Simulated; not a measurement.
# H8F2N2, r2SCAN: a self-consistent calculation at fixed positions

Program: an electronic-structure code (development build), plane waves with its own PAW datasets. The cell is strained, with displaced atoms. It was generated, and needn't be a real material.

## Input

Lengths are in Å, energies in eV and positions fractional. Keys for the starting density, mixing and convergence are left out.

```yaml
crystal:
  lattice:
    - [2.234252, 3.864377, -0.006385]
    - [-2.25346, 3.875467, 0.005367]
    - [-0.018967, -0.000948, 7.216298]
  atoms:
    - { symbol: H, position: [0.451386, 0.090833, 0.427755] }
    - { symbol: H, position: [0.913236, 0.54644, 0.929304] }
    - { symbol: H, position: [0.461454, 0.455574, 0.429109] }
    - { symbol: H, position: [0.541803, 0.916494, 0.927505] }
    - { symbol: H, position: [0.093687, 0.448941, 0.427764] }
    - { symbol: H, position: [0.543033, 0.54384, 0.92883] }
    - { symbol: H, position: [0.333336, 0.3389, 0.218792] }
    - { symbol: H, position: [0.6654, 0.668284, 0.715372] }
    - { symbol: F, position: [0.331669, 0.33605, 0.001829] }
    - { symbol: F, position: [0.663116, 0.66737, 0.500673] }
    - { symbol: "N", position: [0.337386, 0.327493, 0.378532] }
    - { symbol: "N", position: [0.665606, 0.669336, 0.878193] }
kpoints:
  mp_grid: { grid: [5, 5, 3], shift: [0.0, 0.0, 0.5] }
magnetization:
  spin_polarized: false
scf:
  occupations: { method: cold, width: 0.0205 }
  lower_state_search: "off"
hamiltonian:
  pseudopotentials: { kind: paw }
  xc: r2scan
basis:
  ecutwfc: 500
```

## Result

- Free energy: -2521.6584 eV per cell, -210.1382 eV per atom (its zero depends on the PAW datasets)
- Energy extrapolated to zero smearing: -2521.6584 eV per cell
- Valence electrons: 32
- k-points at the start of the run: 38
- Spin: not polarised

Electrons near each atom are the smooth valence density's integral over a sphere (radii in Å: H 0.66, F 0.96, N 1.02). The spheres may overlap, only waves up to 11 Å⁻¹ are summed, and the values aren't ionic charges.

| Atom | Electrons |
|---|---|
| H 1 | 1.02 |
| H 2 | 0.94 |
| H 3 | 0.91 |
| H 4 | 0.93 |
| H 5 | 0.97 |
| H 6 | 0.93 |
| H 7 | 0.74 |
| H 8 | 0.71 |
| F 9 | 6.73 |
| F 10 | 6.73 |
| N 11 | 5.66 |
| N 12 | 5.61 |

Long-wave Fourier components of the smooth valence density, as its integral over the cell times exp(-iG·r), in electrons:

| h k l | d, Å | Re | Im |
|---|---|---|---|
| 0 0 1 | 7.216 | -0.02 | -0.05 |
| 0 1 0 | 3.891 | -12.2 | 0.00 |
| 1 0 0 | 3.874 | -12.5 | -0.10 |
| 1 1 0 | 3.870 | -12.2 | -0.03 |
| 0 0 2 | 3.608 | 13.6 | 10.1 |
| 0 1 1 | 3.431 | -6.46 | -4.37 |
| 1 0 -1 | 3.420 | 6.41 | -4.58 |
| 0 1 -1 | 3.418 | 6.16 | -4.37 |
| 1 1 -1 | 3.411 | -6.22 | 4.64 |
| 1 1 1 | 3.410 | 6.12 | 4.67 |
| 1 0 1 | 3.407 | -5.93 | -4.46 |
| 0 1 2 | 2.651 | -5.51 | -3.54 |
| 1 0 -2 | 2.647 | -5.47 | 3.73 |
| 0 1 -2 | 2.640 | -5.53 | 3.57 |

This state isn't known to be the ground state.
